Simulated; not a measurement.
# Y4F8Cu4, PBEsol +U: a self-consistent calculation at fixed positions

Program: an electronic-structure code (development build), plane waves with its own PAW datasets. The cell is a known structure type with other elements put in, at an estimated volume. It was generated, and needn't be a real material.

## Input

Lengths are in Å, energies in eV and positions fractional. Keys for the starting density, mixing and convergence are left out.

```yaml
crystal:
  lattice:
    - [1.83788549, 3.18330685, 11.84469429]
    - [-1.83788549, 3.18330685, 0.0]
    - [1.83788549, 3.18330685, -11.84469429]
  atoms:
    - { symbol: "Y", position: [0.0, 0.0, 0.0], spin: 0.0 }
    - { symbol: "Y", position: [0.5, 0.0, 0.5], spin: 0.0 }
    - { symbol: "Y", position: [0.25, 0.0, 0.75], spin: 0.0 }
    - { symbol: "Y", position: [0.75, 0.0, 0.25], spin: 0.0 }
    - { symbol: F, position: [0.2119, 0.3334, 0.1214], spin: 0.0 }
    - { symbol: F, position: [0.7119, 0.3334, 0.6214], spin: 0.0 }
    - { symbol: F, position: [0.12855, 0.6667, 0.53805], spin: 0.0 }
    - { symbol: F, position: [0.62855, 0.6667, 0.03805], spin: 0.0 }
    - { symbol: F, position: [0.3714, 0.3334, 0.9619], spin: 0.0 }
    - { symbol: F, position: [0.8714, 0.3334, 0.4619], spin: 0.0 }
    - { symbol: F, position: [0.2881, 0.6667, 0.3786], spin: 0.0 }
    - { symbol: F, position: [0.7881, 0.6667, 0.8786], spin: 0.0 }
    - { symbol: Cu, position: [0.29165, 0.3334, 0.04165], spin: 1.0 }
    - { symbol: Cu, position: [0.79165, 0.3334, 0.54165], spin: -1.0 }
    - { symbol: Cu, position: [0.2083, 0.6667, 0.4583], spin: 1.0 }
    - { symbol: Cu, position: [0.7083, 0.6667, 0.9583], spin: -1.0 }
kpoints:
  mp_grid: { grid: [3, 6, 3], shift: [0.0, 0.0, 0.0] }
magnetization:
  spin_polarized: true
scf:
  occupations: { method: fermi_dirac }
hamiltonian:
  pseudopotentials: { kind: paw }
  xc: pbesol
  hubbard:
    projectors: all-electron-ortho-atomic
    sites: [{ species: Cu, l: d, u_eff: 3.6 }, { species: F, l: p, u_eff: 0.0 }]
    v: [{ species: [Cu, F], l: [d, p], v: 0.65, r_cut: 2.267 }]
basis:
  ecutwfc: 420
```

## Result

- Free energy: -47940.8181 eV per cell, -2996.3011 eV per atom (its zero depends on the PAW datasets)
- Energy extrapolated to zero smearing: -47940.6447 eV per cell
- Valence electrons: 176
- k-points at the start of the run: 28
- Spin: collinear
- Total spin moment of the cell: about 0.0 μB

Electrons near each atom are the smooth valence density's integral over a sphere (radii in Å: Y 1.40, F 0.96, Cu 1.40). The spheres may overlap, only waves up to 11 Å⁻¹ are summed, and the values aren't ionic charges. The spin moments are the program's own, from other spheres that don't overlap.

| Atom | Electrons | Spin moment, μB |
|---|---|---|
| Y 1 | 8.85 | -0.20 |
| Y 2 | 8.85 | -0.20 |
| Y 3 | 8.85 | 0.20 |
| Y 4 | 8.85 | 0.20 |
| F 5 | 6.73 | -0.03 |
| F 6 | 6.73 | -0.03 |
| F 7 | 6.73 | 0.03 |
| F 8 | 6.73 | 0.03 |
| F 9 | 6.73 | 0.03 |
| F 10 | 6.73 | 0.03 |
| F 11 | 6.73 | -0.03 |
| F 12 | 6.73 | -0.03 |
| Cu 13 | 18.63 | 0.00 |
| Cu 14 | 18.63 | 0.00 |
| Cu 15 | 18.63 | 0.00 |
| Cu 16 | 18.63 | 0.00 |

Long-wave Fourier components of the smooth valence density, as its integral over the cell times exp(-iG·r), in electrons:

| h k l | d, Å | Re | Im |
|---|---|---|---|
| 2 0 -2 | 5.922 | -14.4 | 0.00 |
| 0 1 0 | 3.183 | -29.8 | 0.02 |
| 1 0 1 | 3.183 | -29.8 | -0.01 |
| 1 1 1 | 3.183 | -29.8 | 0.00 |
| 1 -1 -1 | 3.074 | 71.3 | 0.02 |
| 2 0 0 | 3.074 | -71.3 | -0.02 |
| 0 0 2 | 3.074 | 71.3 | 0.02 |
| 1 1 -1 | 3.074 | -71.3 | 0.02 |
| 0 1 2 | 3.074 | -71.3 | 0.01 |
| 2 1 0 | 3.074 | 71.3 | 0.00 |
| 4 0 -4 | 2.961 | 51.6 | 0.00 |
| 2 -1 -2 | 2.804 | 38.8 | 0.01 |
| 3 0 -1 | 2.804 | 38.8 | 0.01 |
| 1 0 -3 | 2.804 | 38.8 | 0.00 |

This state isn't known to be the ground state.
